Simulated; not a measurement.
# U2B4Os6, PBE +U: a self-consistent calculation at fixed positions

Program: an electronic-structure code (development build), plane waves with its own PAW datasets. The cell matches entry 1510805 of the Crystallography Open Database, at 1.044 times its volume per atom.

## Input

Lengths are in Å, energies in eV and positions fractional. Keys for the starting density, mixing and convergence are left out.

```yaml
crystal:
  lattice:
    - [5.60202323, 0.0, 0.0]
    - [-2.80101161, 4.85149615, 0.0]
    - [0.0, 0.0, 6.03716137]
  atoms:
    - { symbol: U, position: [0.0, 0.0, 0.0], spin: 2.0 }
    - { symbol: U, position: [0.0, 0.0, 0.5], spin: 2.0 }
    - { symbol: B, position: [0.3333, 0.6667, 0.0] }
    - { symbol: B, position: [0.3333, 0.6667, 0.5] }
    - { symbol: B, position: [0.6666, 0.3333, 0.0] }
    - { symbol: B, position: [0.6666, 0.3333, 0.5] }
    - { symbol: Os, position: [0.5, 0.0, 0.25], spin: 2.0 }
    - { symbol: Os, position: [0.5, 0.0, 0.75], spin: 2.0 }
    - { symbol: Os, position: [0.5, 0.5, 0.25], spin: 2.0 }
    - { symbol: Os, position: [0.5, 0.5, 0.75], spin: 2.0 }
    - { symbol: Os, position: [0.0, 0.5, 0.25], spin: 2.0 }
    - { symbol: Os, position: [0.0, 0.5, 0.75], spin: 2.0 }
kpoints:
  mp_grid: { grid: [4, 4, 3], shift: [0.0, 0.0, 0.0] }
magnetization:
  spin_polarized: true
scf:
  occupations: { method: cold, width: 0.0127 }
hamiltonian:
  pseudopotentials: { kind: paw }
  xc: pbe
  hubbard:
    projectors: all-electron-ortho-atomic
    sites:
      - { species: Os, l: d, u_eff: 0.5 }
      - { species: U, l: f, u_eff: 5.17 }
basis:
  ecutwfc: 420
```

## Result

- Free energy: -97106.8192 eV per cell, -8092.2349 eV per atom (its zero depends on the PAW datasets)
- Energy extrapolated to zero smearing: -97106.8192 eV per cell
- Valence electrons: 136
- k-points at the start of the run: 26 (the crystal's symmetry wasn't imposed)
- Spin: collinear
- Total spin moment of the cell: about 3.9 μB

Electrons near each atom are the smooth valence density's integral over a sphere (radii in Å: U 1.40, B 1.15, Os 1.40). The spheres may overlap, only waves up to 11 Å⁻¹ are summed, and the values aren't ionic charges. The spin moments are the program's own, from other spheres that don't overlap.

| Atom | Electrons | Spin moment, μB |
|---|---|---|
| U 1 | 10.89 | 2.06 |
| U 2 | 10.89 | 2.04 |
| B 3 | 3.28 | 0.00 |
| B 4 | 3.28 | 0.00 |
| B 5 | 3.28 | 0.00 |
| B 6 | 3.28 | 0.00 |
| Os 7 | 15.19 | -0.06 |
| Os 8 | 15.19 | -0.06 |
| Os 9 | 15.19 | -0.09 |
| Os 10 | 15.19 | -0.09 |
| Os 11 | 15.19 | -0.09 |
| Os 12 | 15.19 | -0.09 |

Long-wave Fourier components of the smooth valence density, as the integral over the cell of the density times exp(-iG·r), in electrons:

| h k l | d, Å | Re | Im |
|---|---|---|---|
| 0 1 0 | 4.851 | -10.9 | 0.00 |
| 1 0 0 | 4.851 | -10.9 | 0.00 |
| 1 -1 0 | 4.851 | -10.9 | 0.00 |
| 0 0 2 | 3.019 | -38.5 | 0.00 |
| 1 1 0 | 2.801 | -2.76 | 0.00 |
| 1 -2 0 | 2.801 | -2.76 | 0.00 |
| 2 -1 0 | 2.801 | -2.77 | 0.00 |
| 0 1 2 | 2.563 | 20.8 | 0.00 |
| 0 1 -2 | 2.563 | 20.8 | 0.00 |
| 1 0 2 | 2.563 | 20.8 | 0.00 |
| 1 0 -2 | 2.563 | 20.8 | 0.00 |
| 1 -1 2 | 2.563 | 20.8 | 0.00 |
| 1 -1 -2 | 2.563 | 20.8 | 0.00 |
| 1 1 1 | 2.541 | 0.03 | 0.00 |

This state isn't known to be the ground state. An open f shell has many self-consistent states, and a run often ends in a higher one.
